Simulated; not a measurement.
# Pb4As2O6Cl4, PBE: a self-consistent calculation at fixed positions

Program: an electronic-structure code (development build), plane waves with its own PAW datasets. The cell is strained, with displaced atoms. It was generated, and needn't be a real material.

## Input

Lengths are in Å, energies in eV and positions fractional. Keys for the starting density, mixing and convergence are left out.

```yaml
crystal:
  lattice:
    - [6.286167, -0.002056, 0.000473]
    - [-0.001772, 5.41829, -0.000723]
    - [-0.109062, -0.00118, 9.115978]
  atoms:
    - { symbol: Pb, position: [0.29844, 0.307213, 0.439102] }
    - { symbol: Pb, position: [0.703865, 0.735562, 0.569532] }
    - { symbol: Pb, position: [0.544644, 0.246706, 0.839614] }
    - { symbol: Pb, position: [0.504667, 0.748022, 0.151868] }
    - { symbol: As, position: [0.780278, 0.24578, 0.318278] }
    - { symbol: As, position: [0.204998, 0.742808, 0.671329] }
    - { symbol: O, position: [0.752468, 0.227498, 0.11614] }
    - { symbol: O, position: [0.318084, 0.774474, 0.875206] }
    - { symbol: O, position: [0.582855, 0.98637, 0.352469] }
    - { symbol: O, position: [0.382842, 0.520412, 0.650255] }
    - { symbol: O, position: [0.405813, 0.967929, 0.640112] }
    - { symbol: O, position: [0.602413, 0.453224, 0.358659] }
    - { symbol: Cl, position: [0.234649, 0.257341, 0.099155] }
    - { symbol: Cl, position: [0.744108, 0.769481, 0.919497] }
    - { symbol: Cl, position: [0.864547, 0.23522, 0.667981] }
    - { symbol: Cl, position: [0.107217, 0.712091, 0.346845] }
kpoints:
  mp_grid: { grid: [3, 4, 2], shift: [0.5, 0.0, 0.0] }
magnetization:
  spin_polarized: false
scf:
  occupations: { method: fermi_dirac }
  lower_state_search: "off"
hamiltonian:
  pseudopotentials: { kind: paw }
  xc: pbe
basis:
  ecutwfc: 420
```

## Result

- Free energy: -65058.7864 eV per cell, -4066.1742 eV per atom (its zero depends on the PAW datasets)
- Energy extrapolated to zero smearing: -65058.6228 eV per cell
- Valence electrons: 150
- k-points at the start of the run: 14
- Spin: not polarised

Electrons near each atom are the smooth valence density's integral over a sphere (radii in Å: Pb 1.40, As 1.40, O 0.95, Cl 1.28). The spheres may overlap, only waves up to 11 Å⁻¹ are summed, and the values aren't ionic charges.

| Atom | Electrons |
|---|---|
| Pb 1 | 11.97 |
| Pb 2 | 11.88 |
| Pb 3 | 11.82 |
| Pb 4 | 11.82 |
| As 5 | 15.34 |
| As 6 | 15.30 |
| O 7 | 5.51 |
| O 8 | 5.43 |
| O 9 | 5.65 |
| O 10 | 5.86 |
| O 11 | 5.71 |
| O 12 | 5.89 |
| Cl 13 | 6.11 |
| Cl 14 | 6.19 |
| Cl 15 | 6.25 |
| Cl 16 | 6.22 |

Long-wave Fourier components of the smooth valence density, as its integral over the cell times exp(-iG·r), in electrons:

| h k l | d, Å | Re | Im |
|---|---|---|---|
| 0 0 1 | 9.116 | -23.4 | 0.50 |
| 1 0 0 | 6.286 | -34.9 | 4.37 |
| 0 1 0 | 5.418 | -3.54 | 1.09 |
| 1 0 -1 | 5.204 | -19.5 | 4.98 |
| 1 0 1 | 5.146 | 12.8 | 2.54 |
| 0 1 -1 | 4.658 | 25.2 | -3.15 |
| 0 1 1 | 4.657 | -13.1 | 0.60 |
| 0 0 2 | 4.558 | -12.9 | -2.16 |
| 1 -1 0 | 4.105 | -16.4 | 7.53 |
| 1 1 0 | 4.103 | 14.7 | 3.09 |
| 1 -1 -1 | 3.754 | -12.9 | 3.36 |
| 1 1 -1 | 3.752 | 9.18 | -8.34 |
| 1 -1 1 | 3.733 | 8.48 | -0.78 |
| 1 1 1 | 3.730 | -5.95 | -2.74 |

This state isn't known to be the ground state.
